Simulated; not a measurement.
# Sm2Tb2O8, PBEsol: a self-consistent calculation at fixed positions

Program: an electronic-structure code (development build), plane waves with its own PAW datasets. The cell is a known structure type with other elements put in, at an estimated volume. It was generated, and needn't be a real material.

## Input

Lengths are in Å, energies in eV and positions fractional. Keys for the starting density, mixing and convergence are left out.

```yaml
crystal:
  lattice:
    - [5.40629083, 0.0, 0.0]
    - [0.0, 5.76670338, 0.0]
    - [-0.63156738, 0.0, 5.56878119]
  atoms:
    - { symbol: Sm, position: [0.5, 0.73345, 0.25] }
    - { symbol: Sm, position: [0.5, 0.26655, 0.75] }
    - { symbol: Tb, position: [0.0, 0.1945, 0.25] }
    - { symbol: Tb, position: [0.0, 0.8055, 0.75] }
    - { symbol: O, position: [0.2491, 0.4171, 0.3987] }
    - { symbol: O, position: [0.7509, 0.4171, 0.1013] }
    - { symbol: O, position: [0.7509, 0.5829, 0.6013] }
    - { symbol: O, position: [0.2491, 0.5829, 0.8987] }
    - { symbol: O, position: [0.2316, 0.0617, 0.0041] }
    - { symbol: O, position: [0.7684, 0.0617, 0.4959] }
    - { symbol: O, position: [0.7684, 0.9383, 0.9959] }
    - { symbol: O, position: [0.2316, 0.9383, 0.5041] }
kpoints:
  mp_grid: { grid: [4, 3, 3], shift: [0.0, 0.0, 0.5] }
magnetization:
  spin_polarized: false
scf:
  occupations: { method: fermi_dirac }
  lower_state_search: "off"
hamiltonian:
  pseudopotentials: { kind: paw }
  xc: pbesol
basis:
  ecutwfc: 420
```

## Result

- Free energy: -40443.9380 eV per cell, -3370.3282 eV per atom (its zero depends on the PAW datasets)
- Energy extrapolated to zero smearing: -40442.6770 eV per cell
- Valence electrons: 118
- k-points at the start of the run: 14
- Spin: not polarised

Electrons near each atom are the smooth valence density's integral over a sphere (radii in Å: Sm 1.40, Tb 1.40, O 0.95). The spheres may overlap, only waves up to 11 Å⁻¹ are summed, and the values aren't ionic charges.

| Atom | Electrons |
|---|---|
| Sm 1 | 13.53 |
| Sm 2 | 13.53 |
| Tb 3 | 17.57 |
| Tb 4 | 17.57 |
| O 5 | 5.60 |
| O 6 | 5.60 |
| O 7 | 5.60 |
| O 8 | 5.60 |
| O 9 | 5.58 |
| O 10 | 5.58 |
| O 11 | 5.58 |
| O 12 | 5.58 |

Long-wave Fourier components of the smooth valence density, as its integral over the cell times exp(-iG·r), in electrons:

| h k l | d, Å | Re | Im |
|---|---|---|---|
| 0 1 0 | 5.767 | 9.57 | 0.00 |
| 1 0 0 | 5.372 | 8.91 | 0.00 |
| 0 1 1 | 4.006 | -11.0 | 0.00 |
| 0 1 -1 | 4.006 | 11.0 | 0.00 |
| 1 1 0 | 3.931 | 13.7 | 0.00 |
| 1 -1 0 | 3.931 | 13.7 | 0.00 |
| 1 1 -1 | 3.344 | 42.8 | 0.00 |
| 1 -1 -1 | 3.344 | -42.8 | 0.00 |
| 1 1 1 | 3.093 | -39.4 | 0.00 |
| 1 -1 1 | 3.093 | 39.4 | 0.00 |
| 0 2 0 | 2.883 | -12.1 | 0.00 |
| 0 0 2 | 2.784 | -15.7 | 0.00 |
| 2 0 0 | 2.686 | 3.81 | 0.00 |
| 1 0 -2 | 2.594 | -18.4 | 0.00 |

This state isn't known to be the ground state.
